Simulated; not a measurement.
# NaO2Rh, PBE0: a self-consistent calculation at fixed positions

Program: an electronic-structure code (development build), plane waves with its own PAW datasets. The cell is strained, with displaced atoms. It was generated, and needn't be a real material.

## Input

Lengths are in Å, energies in eV and positions fractional. Keys for the starting density, mixing and convergence are left out.

```yaml
crystal:
  lattice:
    - [3.194666, -0.032802, -0.056585]
    - [-1.62574, 2.601851, 0.025055]
    - [-0.075626, -1.729877, 5.098248]
  atoms:
    - { symbol: Na, position: [0.984789, 0.040329, 0.022425] }
    - { symbol: O, position: [0.225816, 0.48948, 0.713984] }
    - { symbol: O, position: [0.815084, 0.55385, 0.323189] }
    - { symbol: Rh, position: [0.505752, 0.02319, 0.515592] }
kpoints:
  mp_grid: { grid: [5, 5, 2], shift: [0, 0, 0] }
magnetization:
  spin_polarized: false
scf:
  occupations: { method: gaussian, width: 0.0993 }
hamiltonian:
  pseudopotentials: { kind: paw }
  xc: pbe0
basis:
  ecutwfc: 420
```

## Result

The hybrid ran on the mesh above. Its free energy and density were then corrected to a 7×7×4 mesh, by adding the change that a PBE run showed between the two meshes.

- Free energy: -9025.1360 eV per cell, -2256.2840 eV per atom (its zero depends on the PAW datasets)
- Valence electrons: 38
- k-points at the start of the run: 26
- Spin: not polarised

Electrons near each atom are the smooth valence density's integral over a sphere (radii in Å: Na 1.40, O 0.95, Rh 1.40). The spheres may overlap, only waves up to 11 Å⁻¹ are summed, and the values aren't ionic charges.

| Atom | Electrons |
|---|---|
| Na 1 | 8.54 |
| O 2 | 5.75 |
| O 3 | 5.79 |
| Rh 4 | 16.85 |

Long-wave Fourier components of the smooth valence density, as the integral over the cell of the density times exp(-iG·r), in electrons:

| h k l | d, Å | Re | Im |
|---|---|---|---|
| 0 0 1 | 5.094 | -9.94 | 0.71 |
| 1 -1 0 | 2.713 | -4.34 | 1.13 |
| 1 0 0 | 2.636 | -0.97 | 0.68 |
| 1 0 -1 | 2.564 | 7.25 | 2.13 |
| 1 -1 1 | 2.557 | 7.98 | 2.20 |
| 0 1 -1 | 2.550 | -1.88 | -0.29 |
| 0 0 2 | 2.547 | 8.80 | -2.05 |
| 0 1 0 | 2.446 | 7.09 | -1.78 |
| 1 -1 -1 | 2.260 | 19.6 | 5.21 |
| 1 0 1 | 2.167 | 18.4 | -2.60 |
| 0 1 -2 | 2.144 | 18.8 | 1.10 |
| 1 0 -2 | 2.053 | 0.52 | 1.14 |
| 1 -1 2 | 2.012 | 2.66 | 0.02 |
| 0 1 1 | 1.971 | 1.42 | -1.19 |

This state isn't known to be the ground state.
